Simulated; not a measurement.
# CSc, PBE: a self-consistent calculation at fixed positions

Program: an electronic-structure code (development build), plane waves with its own PAW datasets. The cell is a known structure type with other elements put in, at an estimated volume. It was generated, and needn't be a real material.

## Input

Lengths are in Å, energies in eV and positions fractional. Keys for the starting density, mixing and convergence are left out.

```yaml
crystal:
  lattice:
    - [0.0, 2.408872, 2.408872]
    - [2.408872, 0.0, 2.408872]
    - [2.408872, 2.408872, 0.0]
  atoms:
    - { symbol: C, position: [0.5, 0.5, 0.5] }
    - { symbol: Sc, position: [0.0, 0.0, 0.0] }
kpoints:
  mp_grid: { grid: [6, 6, 6], shift: [0.0, 0.0, 0.0] }
magnetization:
  spin_polarized: false
scf:
  occupations: { method: gaussian, width: 0.0139 }
  lower_state_search: "off"
hamiltonian:
  pseudopotentials: { kind: paw }
  xc: pbe
basis:
  ecutwfc: 420
```

## Result

- Free energy: -2386.9815 eV per cell, -1193.4908 eV per atom (its zero depends on the PAW datasets)
- Energy extrapolated to zero smearing: -2386.9814 eV per cell
- Valence electrons: 15
- k-points at the start of the run: 16
- Spin: not polarised

Electrons near each atom are the smooth valence density's integral over a sphere (radii in Å: C 1.06, Sc 1.40). The spheres may overlap, only waves up to 11 Å⁻¹ are summed, and the values aren't ionic charges.

| Atom | Electrons |
|---|---|
| C 1 | 3.55 |
| Sc 2 | 9.68 |

Long-wave Fourier components of the smooth valence density, as its integral over the cell times exp(-iG·r), in electrons:

| h k l | d, Å | Re | Im |
|---|---|---|---|
| 0 0 1 | 2.781 | 3.75 | 0.00 |
| 0 1 0 | 2.781 | 3.75 | 0.00 |
| 1 0 0 | 2.781 | 3.75 | 0.00 |
| 1 1 1 | 2.781 | 3.75 | 0.00 |
| 0 1 1 | 2.409 | 6.84 | 0.00 |
| 1 0 1 | 2.409 | 6.84 | 0.00 |
| 1 1 0 | 2.409 | 6.84 | 0.00 |
| 1 2 1 | 1.703 | 3.82 | 0.00 |
| 2 1 1 | 1.703 | 3.82 | 0.00 |
| 0 1 -1 | 1.703 | 3.82 | 0.00 |
| 1 0 -1 | 1.703 | 3.82 | 0.00 |
| 1 1 2 | 1.703 | 3.82 | 0.00 |
| 1 -1 0 | 1.703 | 3.82 | 0.00 |
| 0 1 2 | 1.453 | 1.88 | 0.00 |

This state isn't known to be the ground state.
